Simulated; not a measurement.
# CsTeAg5S2, a composed functional: a self-consistent calculation at fixed positions

Program: an electronic-structure code (development build), plane waves with its own PAW datasets. The cell is disordered. It was generated, and needn't be a real material.

## Input

Lengths are in Å, energies in eV and positions fractional. Keys for the starting density, mixing and convergence are left out.

```yaml
crystal:
  lattice:
    - [4.504851, -4.382893, -0.979141]
    - [1.948005, 5.247798, 1.071297]
    - [0.913983, -0.369878, 7.161512]
  atoms:
    - { symbol: Cs, position: [0.716012, 0.564512, 0.141465] }
    - { symbol: Te, position: [0.445932, 0.306199, 0.582007] }
    - { symbol: Ag, position: [0.305182, 0.812005, 0.18426] }
    - { symbol: Ag, position: [0.370769, 0.657241, 0.779813] }
    - { symbol: Ag, position: [0.056429, 0.419005, 0.506636] }
    - { symbol: Ag, position: [0.651684, 0.977108, 0.446823] }
    - { symbol: Ag, position: [0.944455, 0.778726, 0.672154] }
    - { symbol: S, position: [0.565039, 0.110209, 0.888667] }
    - { symbol: S, position: [0.969144, 0.283736, 0.912042] }
kpoints:
  mp_grid: { grid: [3, 4, 3], shift: [0.0, 0.5, 0.5] }
magnetization:
  spin_polarized: false
scf:
  occupations: { method: fermi_dirac }
  lower_state_search: "off"
hamiltonian:
  pseudopotentials: { kind: paw }
  xc: { exchange: r2scan, correlation: pbe }
basis:
  ecutwfc: 500
```

## Result

- Free energy: -52507.1804 eV per cell, -5834.1312 eV per atom (its zero depends on the PAW datasets)
- Energy extrapolated to zero smearing: -52507.1313 eV per cell
- Valence electrons: 132
- k-points at the start of the run: 18
- Spin: not polarised

Electrons near each atom are the smooth valence density's integral over a sphere (radii in Å: Cs 1.40, Te 1.40, Ag 1.40, S 1.32). The spheres may overlap, only waves up to 11 Å⁻¹ are summed, and the values aren't ionic charges.

| Atom | Electrons |
|---|---|
| Cs 1 | 6.73 |
| Te 2 | 14.06 |
| Ag 3 | 17.95 |
| Ag 4 | 18.02 |
| Ag 5 | 17.99 |
| Ag 6 | 17.99 |
| Ag 7 | 17.87 |
| S 8 | 5.31 |
| S 9 | 5.20 |

Long-wave Fourier components of the smooth valence density, as its integral over the cell times exp(-iG·r), in electrons:

| h k l | d, Å | Re | Im |
|---|---|---|---|
| 0 0 1 | 7.097 | -31.6 | 19.1 |
| 1 0 0 | 5.760 | -9.09 | -9.82 |
| 0 1 0 | 5.076 | -5.31 | 21.8 |
| 1 -1 0 | 5.001 | -24.1 | 16.2 |
| 1 0 1 | 4.598 | -5.28 | -2.60 |
| 0 1 1 | 4.554 | -0.15 | -1.54 |
| 1 -1 -1 | 4.382 | -3.51 | -25.9 |
| 1 0 -1 | 4.357 | -8.86 | -14.1 |
| 1 -1 1 | 3.847 | -1.90 | 9.39 |
| 0 1 -1 | 3.804 | 2.32 | 24.6 |
| 0 0 2 | 3.549 | 1.41 | -16.1 |
| 0 1 2 | 3.205 | 11.5 | -29.1 |
| 1 1 0 | 3.196 | -3.48 | 15.4 |
| 2 -1 0 | 3.140 | 9.76 | 7.66 |

This state isn't known to be the ground state.
